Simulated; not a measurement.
# V2Ce2O8, r2SCAN: a self-consistent calculation at fixed positions

Program: an electronic-structure code (development build), plane waves with its own PAW datasets. The cell is a known structure type with other elements put in, at an estimated volume. It was generated, and needn't be a real material.

## Input

Lengths are in Å, energies in eV and positions fractional. Keys for the starting density, mixing and convergence are left out.

```yaml
crystal:
  lattice:
    - [-3.63869, 3.63869, 3.213322]
    - [3.63869, -3.63869, 3.213322]
    - [3.63869, 3.63869, -3.213322]
  atoms:
    - { symbol: V, position: [0.5, 0.5, 0.0] }
    - { symbol: V, position: [0.25, 0.75, 0.5] }
    - { symbol: Ce, position: [0.0, 0.0, 0.0] }
    - { symbol: Ce, position: [0.75, 0.25, 0.5] }
    - { symbol: O, position: [0.54, 0.35, 0.19] }
    - { symbol: O, position: [0.1, 0.41, 0.31] }
    - { symbol: O, position: [0.16, 0.35, 0.81] }
    - { symbol: O, position: [0.1, 0.79, 0.69] }
    - { symbol: O, position: [0.21, 0.9, 0.31] }
    - { symbol: O, position: [0.65, 0.46, 0.81] }
    - { symbol: O, position: [0.59, 0.9, 0.69] }
    - { symbol: O, position: [0.65, 0.84, 0.19] }
kpoints:
  mp_grid: { grid: [4, 4, 4], shift: [0.0, 0.0, 0.0] }
magnetization:
  spin_polarized: false
scf:
  occupations: { method: tetrahedron }
  lower_state_search: standard
hamiltonian:
  pseudopotentials: { kind: paw }
  xc: r2scan
basis:
  ecutwfc: 500
```

## Result

- Free energy: -23578.9630 eV per cell, -1964.9136 eV per atom (its zero depends on the PAW datasets)
- Valence electrons: 98
- k-points at the start of the run: 13
- Spin: not polarised

Electrons near each atom are the smooth valence density's integral over a sphere (radii in Å: V 1.40, Ce 1.40, O 0.95). The spheres may overlap, only waves up to 11 Å⁻¹ are summed, and the values aren't ionic charges.

| Atom | Electrons |
|---|---|
| V 1 | 15.22 |
| V 2 | 15.22 |
| Ce 3 | 9.26 |
| Ce 4 | 9.26 |
| O 5 | 5.79 |
| O 6 | 5.79 |
| O 7 | 5.79 |
| O 8 | 5.79 |
| O 9 | 5.79 |
| O 10 | 5.79 |
| O 11 | 5.79 |
| O 12 | 5.79 |

Long-wave Fourier components of the smooth valence density, as its integral over the cell times exp(-iG·r), in electrons:

| h k l | d, Å | Re | Im |
|---|---|---|---|
| 0 1 0 | 4.817 | -5.83 | 5.83 |
| 0 1 -1 | 4.817 | -5.83 | -5.83 |
| 1 0 0 | 4.817 | -5.83 | -5.83 |
| 1 0 -1 | 4.817 | -5.83 | 5.83 |
| 1 -1 -1 | 3.639 | 35.6 | 0.00 |
| 1 -1 1 | 3.639 | 35.6 | 0.00 |
| 1 -2 0 | 2.904 | -9.63 | 9.63 |
| 0 1 1 | 2.904 | -9.63 | -9.63 |
| 0 1 -2 | 2.904 | -9.63 | 9.63 |
| 1 0 1 | 2.904 | -9.63 | 9.63 |
| 1 0 -2 | 2.904 | -9.63 | -9.63 |
| 1 -2 1 | 2.904 | -9.63 | -9.63 |
| 2 -1 0 | 2.904 | -9.63 | 9.63 |
| 2 -1 -1 | 2.904 | -9.63 | -9.63 |

This state isn't known to be the ground state.
